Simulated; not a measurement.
# H8Ti4Fe4Nb6Hg6, r2SCAN: a self-consistent calculation at fixed positions

Program: an electronic-structure code (development build), plane waves with its own PAW datasets. The cell is a stack of two films. It was generated, and needn't be a real material.

## Input

Lengths are in Å, energies in eV and positions fractional. Keys for the starting density, mixing and convergence are left out.

```yaml
crystal:
  lattice:
    - [3.166751, -0.004409, -0.00709]
    - [-0.006814, 4.93701, -0.206223]
    - [-0.056039, -1.054643, 24.751058]
  atoms:
    - { symbol: H, position: [0.450992, 0.801129, 0.042632] }
    - { symbol: H, position: [0.433785, 0.299804, 0.212008] }
    - { symbol: Ti, position: [0.945742, 0.050281, 0.034395] }
    - { symbol: Ti, position: [0.957453, 0.548487, 0.204335] }
    - { symbol: Ti, position: [0.943296, 0.553995, 0.049211] }
    - { symbol: Ti, position: [0.943088, 0.044524, 0.218669] }
    - { symbol: H, position: [0.439772, 0.553311, 0.127925] }
    - { symbol: H, position: [0.446078, 0.052217, 0.296683] }
    - { symbol: H, position: [0.943013, 0.053452, 0.128357] }
    - { symbol: H, position: [0.942404, 0.548074, 0.29735] }
    - { symbol: H, position: [0.437341, 0.307803, 0.041078] }
    - { symbol: H, position: [0.449089, 0.801324, 0.212298] }
    - { symbol: Fe, position: [0.435808, 0.270173, 0.132932] }
    - { symbol: Fe, position: [0.450692, 0.768938, 0.302791] }
    - { symbol: Fe, position: [0.450902, 0.827569, 0.120426] }
    - { symbol: Fe, position: [0.443583, 0.331148, 0.289929] }
    - { symbol: Nb, position: [0.377836, 0.677738, 0.37548] }
    - { symbol: Nb, position: [0.390033, 0.672919, 0.479993] }
    - { symbol: Nb, position: [0.369716, 0.675818, 0.586565] }
    - { symbol: Nb, position: [0.384159, 0.683404, 0.692973] }
    - { symbol: Nb, position: [0.368082, 0.680649, 0.799076] }
    - { symbol: Nb, position: [0.384822, 0.670851, 0.904123] }
    - { symbol: Hg, position: [0.871289, 0.182446, 0.429359] }
    - { symbol: Hg, position: [0.873389, 0.173182, 0.533954] }
    - { symbol: Hg, position: [0.885194, 0.16921, 0.640649] }
    - { symbol: Hg, position: [0.884679, 0.174082, 0.745782] }
    - { symbol: Hg, position: [0.884598, 0.170913, 0.850151] }
    - { symbol: Hg, position: [0.875133, 0.1702, 0.956739] }
kpoints:
  mp_grid: { grid: [6, 4, 1], shift: [0.5, 0.5, 0.5] }
magnetization:
  spin_polarized: false
scf:
  occupations: { method: gaussian, width: 0.0105 }
  lower_state_search: "off"
hamiltonian:
  pseudopotentials: { kind: paw }
  xc: r2scan
basis:
  ecutwfc: 500
```

## Result

- Free energy: -138422.6150 eV per cell, -4943.6648 eV per atom (its zero depends on the PAW datasets)
- Energy extrapolated to zero smearing: -138422.6144 eV per cell
- Valence electrons: 318
- k-points at the start of the run: 12
- Spin: not polarised

Electrons near each atom are the smooth valence density's integral over a sphere (radii in Å: H 0.66, Ti 1.40, Fe 1.40, Nb 1.40, Hg 1.40). The spheres may overlap, only waves up to 11 Å⁻¹ are summed, and the values aren't ionic charges.

| Atom | Electrons |
|---|---|
| H 1 | 0.71 |
| H 2 | 0.71 |
| Ti 3 | 11.79 |
| Ti 4 | 11.13 |
| Ti 5 | 11.10 |
| Ti 6 | 11.12 |
| H 7 | 0.95 |
| H 8 | 0.93 |
| H 9 | 0.64 |
| H 10 | 0.65 |
| H 11 | 0.70 |
| H 12 | 0.71 |
| Fe 13 | 16.27 |
| Fe 14 | 17.19 |
| Fe 15 | 16.30 |
| Fe 16 | 16.31 |
| Nb 17 | 12.05 |
| Nb 18 | 11.27 |
| Nb 19 | 11.26 |
| Nb 20 | 11.24 |
| Nb 21 | 11.30 |
| Nb 22 | 11.09 |
| Hg 23 | 18.69 |
| Hg 24 | 18.78 |
| Hg 25 | 18.78 |
| Hg 26 | 18.81 |
| Hg 27 | 18.80 |
| Hg 28 | 19.13 |

Long-wave Fourier components of the smooth valence density, as its integral over the cell times exp(-iG·r), in electrons:

| h k l | d, Å | Re | Im |
|---|---|---|---|
| 0 0 1 | 24.685 | 2.41 | -8.41 |
| 0 0 2 | 12.343 | -8.73 | -8.44 |
| 0 0 3 | 8.228 | -8.00 | -0.04 |
| 0 0 4 | 6.171 | -2.30 | -5.78 |
| 0 0 5 | 4.937 | -17.3 | -2.77 |
| 0 1 0 | 4.924 | 19.3 | -33.9 |
| 0 1 -1 | 4.909 | -13.5 | -16.6 |
| 0 1 1 | 4.752 | 23.8 | 11.9 |
| 0 1 -2 | 4.712 | 11.3 | -5.40 |
| 0 1 2 | 4.446 | 8.29 | -13.6 |
| 0 1 -3 | 4.391 | -9.29 | 9.59 |
| 0 0 6 | 4.114 | -3.09 | 20.8 |
| 0 1 3 | 4.077 | 4.12 | 5.55 |
| 0 1 -4 | 4.017 | -15.2 | -21.1 |

This state isn't known to be the ground state.
